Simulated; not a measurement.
# Zn4Sc4, PBE: a self-consistent calculation at fixed positions

Program: an electronic-structure code (development build), plane waves with its own PAW datasets. The cell is strained, with displaced atoms. It was generated, and needn't be a real material.

## Input

Lengths are in Å, energies in eV and positions fractional. Keys for the starting density, mixing and convergence are left out.

```yaml
crystal:
  lattice:
    - [6.660393, -0.040166, -0.014291]
    - [-0.040166, 6.657888, 0.01742]
    - [-0.007145, 0.00871, 3.300371]
  atoms:
    - { symbol: Zn, position: [0.251049, 0.288407, 0.507559] }
    - { symbol: Zn, position: [0.246171, 0.720452, 0.449186] }
    - { symbol: Zn, position: [0.746996, 0.232283, 0.521255] }
    - { symbol: Zn, position: [0.723674, 0.794059, 0.497851] }
    - { symbol: Sc, position: [0.004675, 0.985021, 0.038446] }
    - { symbol: Sc, position: [0.996804, 0.489074, 0.039257] }
    - { symbol: Sc, position: [0.472428, 0.053503, 0.078099] }
    - { symbol: Sc, position: [0.478247, 0.486076, 0.956657] }
kpoints:
  mp_grid: { grid: [3, 3, 5], shift: [0.0, 0.0, 0.5] }
magnetization:
  spin_polarized: false
scf:
  occupations: { method: fermi_dirac }
  lower_state_search: "off"
hamiltonian:
  pseudopotentials: { kind: paw }
  xc: pbe
basis:
  ecutwfc: 420
```

## Result

- Free energy: -21821.2959 eV per cell, -2727.6620 eV per atom (its zero depends on the PAW datasets)
- Energy extrapolated to zero smearing: -21821.1861 eV per cell
- Valence electrons: 92
- k-points at the start of the run: 23
- Spin: not polarised

Electrons near each atom are the smooth valence density's integral over a sphere (radii in Å: Zn 1.40, Sc 1.40). The spheres may overlap, only waves up to 11 Å⁻¹ are summed, and the values aren't ionic charges.

| Atom | Electrons |
|---|---|
| Zn 1 | 11.60 |
| Zn 2 | 11.41 |
| Zn 3 | 11.41 |
| Zn 4 | 11.27 |
| Sc 5 | 9.52 |
| Sc 6 | 9.57 |
| Sc 7 | 9.64 |
| Sc 8 | 9.66 |

Long-wave Fourier components of the smooth valence density, as its integral over the cell times exp(-iG·r), in electrons:

| h k l | d, Å | Re | Im |
|---|---|---|---|
| 1 0 0 | 6.660 | -1.62 | -3.20 |
| 0 1 0 | 6.657 | -0.96 | -3.98 |
| 1 -1 0 | 4.737 | -0.08 | 5.01 |
| 1 1 0 | 4.680 | -0.03 | 10.2 |
| 2 0 0 | 3.330 | -8.53 | 0.52 |
| 0 2 0 | 3.329 | -7.00 | 2.81 |
| 0 0 1 | 3.300 | -9.32 | -6.03 |
| 2 -1 0 | 2.993 | -3.77 | 0.67 |
| 1 -2 0 | 2.992 | 4.78 | -5.75 |
| 2 1 0 | 2.964 | 3.72 | -2.72 |
| 1 2 0 | 2.963 | 0.43 | 2.29 |
| 0 1 1 | 2.963 | 2.87 | -5.62 |
| 1 0 -1 | 2.962 | 5.63 | -0.23 |
| 1 0 1 | 2.952 | -1.43 | -3.93 |

This state isn't known to be the ground state.
